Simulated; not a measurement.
# In2V4O8, PBE: a self-consistent calculation at fixed positions

Program: an electronic-structure code (development build), plane waves with its own PAW datasets. The cell is a known structure type with other elements put in, then strained and with its atoms displaced. It was generated, and needn't be a real material.

## Input

Lengths are in Å, energies in eV and positions fractional. Keys for the starting density, mixing and convergence are left out.

```yaml
crystal:
  lattice:
    - [0.0183, 4.232953, 4.213357]
    - [4.230861, -0.002765, 4.234423]
    - [4.217729, 4.240886, 0.010367]
  atoms:
    - { symbol: In, position: [0.007893, 0.960854, 0.991459] }
    - { symbol: In, position: [0.250778, 0.258679, 0.25881] }
    - { symbol: V, position: [0.660859, 0.578117, 0.617026] }
    - { symbol: V, position: [0.113747, 0.651185, 0.599474] }
    - { symbol: V, position: [0.641465, 0.676897, 0.080175] }
    - { symbol: V, position: [0.628514, 0.133492, 0.628818] }
    - { symbol: O, position: [0.385034, 0.400876, 0.387463] }
    - { symbol: O, position: [0.376991, 0.903727, 0.848613] }
    - { symbol: O, position: [0.40382, 0.404705, 0.860589] }
    - { symbol: O, position: [0.883849, 0.368159, 0.891375] }
    - { symbol: O, position: [0.899625, 0.386523, 0.361013] }
    - { symbol: O, position: [0.860531, 0.882402, 0.893502] }
    - { symbol: O, position: [0.406779, 0.868661, 0.37523] }
    - { symbol: O, position: [0.875779, 0.813791, 0.413896] }
kpoints:
  mp_grid: { grid: [4, 4, 4], shift: [0.0, 0.0, 0.0] }
magnetization:
  spin_polarized: false
scf:
  occupations: { method: fermi_dirac }
  lower_state_search: "off"
hamiltonian:
  pseudopotentials: { kind: paw }
  xc: pbe
basis:
  ecutwfc: 420
```

## Result

- Free energy: -27381.1408 eV per cell, -1955.7958 eV per atom (its zero depends on the PAW datasets)
- Energy extrapolated to zero smearing: -27380.9870 eV per cell
- Valence electrons: 126
- k-points at the start of the run: 36
- Spin: not polarised

Electrons near each atom are the smooth valence density's integral over a sphere (radii in Å: In 1.40, V 1.40, O 0.95). The spheres may overlap, only waves up to 11 Å⁻¹ are summed, and the values aren't ionic charges.

| Atom | Electrons |
|---|---|
| In 1 | 13.37 |
| In 2 | 12.90 |
| V 3 | 13.19 |
| V 4 | 12.78 |
| V 5 | 12.81 |
| V 6 | 12.47 |
| O 7 | 5.77 |
| O 8 | 5.80 |
| O 9 | 5.81 |
| O 10 | 5.71 |
| O 11 | 5.94 |
| O 12 | 6.15 |
| O 13 | 5.77 |
| O 14 | 5.84 |

Long-wave Fourier components of the smooth valence density, as its integral over the cell times exp(-iG·r), in electrons:

| h k l | d, Å | Re | Im |
|---|---|---|---|
| 0 1 0 | 4.892 | -6.31 | 9.56 |
| 1 1 1 | 4.888 | -4.99 | 1.03 |
| 0 0 1 | 4.871 | -6.00 | 7.51 |
| 1 0 0 | 4.859 | -2.86 | 8.75 |
| 1 0 1 | 4.238 | -4.94 | 0.36 |
| 1 1 0 | 4.219 | -4.20 | 2.72 |
| 0 1 1 | 4.215 | 6.41 | 4.29 |
| 0 1 -1 | 2.994 | 16.4 | 1.23 |
| 1 2 1 | 2.993 | 13.1 | -2.63 |
| 1 1 2 | 2.990 | 14.8 | 1.72 |
| 1 -1 0 | 2.987 | 13.3 | -5.82 |
| 2 1 1 | 2.986 | 14.2 | -3.59 |
| 1 0 -1 | 2.971 | 15.5 | 3.57 |
| 1 -1 1 | 2.556 | 23.0 | -9.40 |

This state isn't known to be the ground state.
